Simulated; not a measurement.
# Re2F6, a composed functional: a self-consistent calculation at fixed positions

Program: an electronic-structure code (development build), plane waves with its own PAW datasets. The cell is a known structure type with other elements put in, at an estimated volume. It was generated, and needn't be a real material.

## Input

Lengths are in Å, energies in eV and positions fractional. Keys for the starting density, mixing and convergence are left out.

```yaml
crystal:
  lattice:
    - [2.42793142, -4.33360721, 0.0]
    - [0.0, 2.84692971, -4.07062102]
    - [2.65356241, 4.33360721, 0.0]
  atoms:
    - { symbol: Re, position: [0.237, 0.763, 0.711] }
    - { symbol: Re, position: [0.763, 0.237, 0.289] }
    - { symbol: F, position: [0.43, 0.0, 0.0] }
    - { symbol: F, position: [0.0, 0.43, 0.0] }
    - { symbol: F, position: [0.57, 0.57, 0.0] }
    - { symbol: F, position: [0.07, 0.5, 0.5] }
    - { symbol: F, position: [0.5, 0.07, 0.5] }
    - { symbol: F, position: [0.93, 0.93, 0.5] }
kpoints:
  mp_grid: { grid: [5, 5, 4], shift: [0.5, 0.5, 0.5] }
magnetization:
  spin_polarized: false
scf:
  occupations: { method: methfessel_paxton, width: 0.0186 }
  lower_state_search: "off"
hamiltonian:
  pseudopotentials: { kind: paw }
  xc: { exchange: { rpbe: 0.65, slater: 0.35 }, correlation: lda }
basis:
  ecutwfc: 420
```

## Result

- Free energy: -26532.5797 eV per cell, -3316.5725 eV per atom (its zero depends on the PAW datasets)
- Energy extrapolated to zero smearing: -26532.5797 eV per cell
- Valence electrons: 72
- k-points at the start of the run: 30
- Spin: not polarised

Electrons near each atom are the smooth valence density's integral over a sphere (radii in Å: Re 1.40, F 0.96). The spheres may overlap, only waves up to 11 Å⁻¹ are summed, and the values aren't ionic charges.

| Atom | Electrons |
|---|---|
| Re 1 | 16.38 |
| Re 2 | 16.38 |
| F 3 | 6.91 |
| F 4 | 6.91 |
| F 5 | 6.91 |
| F 6 | 7.19 |
| F 7 | 7.19 |
| F 8 | 7.18 |

Long-wave Fourier components of the smooth valence density, as its integral over the cell times exp(-iG·r), in electrons:

| h k l | d, Å | Re | Im |
|---|---|---|---|
| 0 0 1 | 4.195 | -5.01 | 0.00 |
| 1 0 0 | 4.071 | 1.69 | 0.00 |
| 1 -1 -1 | 4.071 | 1.69 | 0.00 |
| 0 1 0 | 4.071 | 1.69 | 0.00 |
| 0 1 1 | 3.551 | -28.4 | 0.00 |
| 1 0 -1 | 3.551 | -28.4 | 0.00 |
| 1 -1 0 | 3.551 | -28.4 | 0.00 |
| 0 1 -1 | 2.539 | 5.01 | 0.00 |
| 1 0 1 | 2.539 | 5.01 | 0.00 |
| 1 -1 -2 | 2.539 | 5.01 | 0.00 |
| 1 1 0 | 2.484 | 1.99 | -0.04 |
| 1 -2 -1 | 2.484 | 2.00 | -0.04 |
| 2 -1 -1 | 2.484 | 2.00 | 0.04 |
| 0 1 2 | 2.172 | 4.44 | 0.00 |

This state isn't known to be the ground state.
